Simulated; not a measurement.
# ScPt3, PBE +U: a self-consistent calculation at fixed positions

Program: an electronic-structure code (development build), plane waves with its own PAW datasets. The cell is a known structure type with other elements put in, at an estimated volume. It was generated, and needn't be a real material.

## Input

Lengths are in Å, energies in eV and positions fractional. Keys for the starting density, mixing and convergence are left out.

```yaml
crystal:
  lattice:
    - [4.093952, 0.0, 0.0]
    - [0.0, 4.093952, 0.0]
    - [0.0, 0.0, 4.093952]
  atoms:
    - { symbol: Sc, position: [0.0, 0.0, 0.0] }
    - { symbol: Pt, position: [0.0, 0.5, 0.5] }
    - { symbol: Pt, position: [0.5, 0.0, 0.5] }
    - { symbol: Pt, position: [0.5, 0.5, 0.0] }
kpoints:
  mp_grid: { grid: [5, 5, 5], shift: [0.5, 0.5, 0.5] }
magnetization:
  spin_polarized: false
scf:
  occupations: { method: fermi_dirac }
  lower_state_search: "off"
hamiltonian:
  pseudopotentials: { kind: paw }
  xc: pbe
  hubbard:
    projectors: all-electron-ortho-atomic
    sites: [{ species: Pt, l: d, u_eff: 1.13 }]
basis:
  ecutwfc: 420
```

## Result

- Free energy: -39707.4139 eV per cell, -9926.8535 eV per atom (its zero depends on the PAW datasets)
- Energy extrapolated to zero smearing: -39707.3620 eV per cell
- Valence electrons: 65
- k-points at the start of the run: 10
- Spin: not polarised

Electrons near each atom are the smooth valence density's integral over a sphere (radii in Å: Sc 1.40, Pt 1.40). The spheres may overlap, only waves up to 11 Å⁻¹ are summed, and the values aren't ionic charges.

| Atom | Electrons |
|---|---|
| Sc 1 | 9.59 |
| Pt 2 | 16.95 |
| Pt 3 | 16.95 |
| Pt 4 | 16.95 |

Eigenvalues of the Hubbard occupation matrices (for one spin):

- Pt 2 5d: 0.86 0.86 0.91 0.93 0.95
- Pt 3 5d: 0.86 0.86 0.91 0.93 0.95
- Pt 4 5d: 0.86 0.86 0.91 0.93 0.95

Long-wave Fourier components of the smooth valence density, as its integral over the cell times exp(-iG·r), in electrons:

| h k l | d, Å | Re | Im |
|---|---|---|---|
| 0 0 1 | 4.094 | -5.75 | 0.00 |
| 0 1 0 | 4.094 | -5.75 | 0.00 |
| 1 0 0 | 4.094 | -5.75 | 0.00 |
| 0 1 1 | 2.895 | -4.42 | 0.00 |
| 0 1 -1 | 2.895 | -4.42 | 0.00 |
| 1 0 1 | 2.895 | -4.42 | 0.00 |
| 1 0 -1 | 2.895 | -4.42 | 0.00 |
| 1 1 0 | 2.895 | -4.42 | 0.00 |
| 1 -1 0 | 2.895 | -4.42 | 0.00 |
| 1 1 1 | 2.364 | 29.7 | 0.00 |
| 1 1 -1 | 2.364 | 29.7 | 0.00 |
| 1 -1 1 | 2.364 | 29.7 | 0.00 |
| 1 -1 -1 | 2.364 | 29.7 | 0.00 |
| 0 0 2 | 2.047 | 24.1 | 0.00 |

This state isn't known to be the ground state.
